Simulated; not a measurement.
# B2Na6, a composed functional: a self-consistent calculation at fixed positions

Program: an electronic-structure code (development build), plane waves with its own PAW datasets. The cell is a known structure type with other elements put in, at an estimated volume. It was generated, and needn't be a real material.

## Input

Lengths are in Å, energies in eV and positions fractional. Keys for the starting density, mixing and convergence are left out.

```yaml
crystal:
  lattice:
    - [3.274084, 0.0, 0.0]
    - [1.637042, -5.275353, 0.0]
    - [0.0, 0.0, -8.222595]
  atoms:
    - { symbol: B, position: [0.744, 0.512, 0.75] }
    - { symbol: B, position: [0.256, 0.488, 0.25] }
    - { symbol: Na, position: [0.4262, 0.1476, 0.75] }
    - { symbol: Na, position: [0.5738, 0.8524, 0.25] }
    - { symbol: Na, position: [0.1345, 0.731, 0.938] }
    - { symbol: Na, position: [0.8655, 0.269, 0.438] }
    - { symbol: Na, position: [0.8655, 0.269, 0.062] }
    - { symbol: Na, position: [0.1345, 0.731, 0.562] }
kpoints:
  mp_grid: { grid: [6, 4, 3], shift: [0.5, 0.0, 0.0] }
magnetization:
  spin_polarized: false
scf:
  occupations: { method: fermi_dirac }
  lower_state_search: "off"
hamiltonian:
  pseudopotentials: { kind: paw }
  xc: { exchange: r2scan, correlation: pbe }
basis:
  ecutwfc: 500
```

## Result

- Free energy: -9237.5686 eV per cell, -1154.6961 eV per atom (its zero depends on the PAW datasets)
- Energy extrapolated to zero smearing: -9237.5201 eV per cell
- Valence electrons: 60
- k-points at the start of the run: 24
- Spin: not polarised

Electrons near each atom are the smooth valence density's integral over a sphere (radii in Å: B 1.15, Na 1.40). The spheres may overlap, only waves up to 11 Å⁻¹ are summed, and the values aren't ionic charges.

| Atom | Electrons |
|---|---|
| B 1 | 2.31 |
| B 2 | 2.31 |
| Na 3 | 8.45 |
| Na 4 | 8.45 |
| Na 5 | 8.45 |
| Na 6 | 8.45 |
| Na 7 | 8.45 |
| Na 8 | 8.45 |

Long-wave Fourier components of the smooth valence density, as its integral over the cell times exp(-iG·r), in electrons:

| h k l | d, Å | Re | Im |
|---|---|---|---|
| 0 1 0 | 5.275 | 0.66 | 0.00 |
| 0 1 1 | 4.440 | 0.35 | 0.00 |
| 0 1 -1 | 4.440 | -0.35 | 0.00 |
| 0 0 2 | 4.111 | 1.99 | 0.00 |
| 0 1 2 | 3.243 | -7.68 | 0.00 |
| 0 1 -2 | 3.243 | -7.68 | 0.00 |
| 1 0 0 | 3.127 | 5.68 | 0.00 |
| 1 1 0 | 3.127 | 5.68 | 0.00 |
| 1 0 1 | 2.923 | 10.6 | 0.00 |
| 1 0 -1 | 2.923 | -10.6 | 0.00 |
| 1 1 1 | 2.923 | -10.6 | 0.00 |
| 1 1 -1 | 2.923 | 10.6 | 0.00 |
| 0 2 0 | 2.638 | -26.5 | 0.00 |
| 0 2 1 | 2.512 | 14.1 | 0.00 |

This state isn't known to be the ground state.
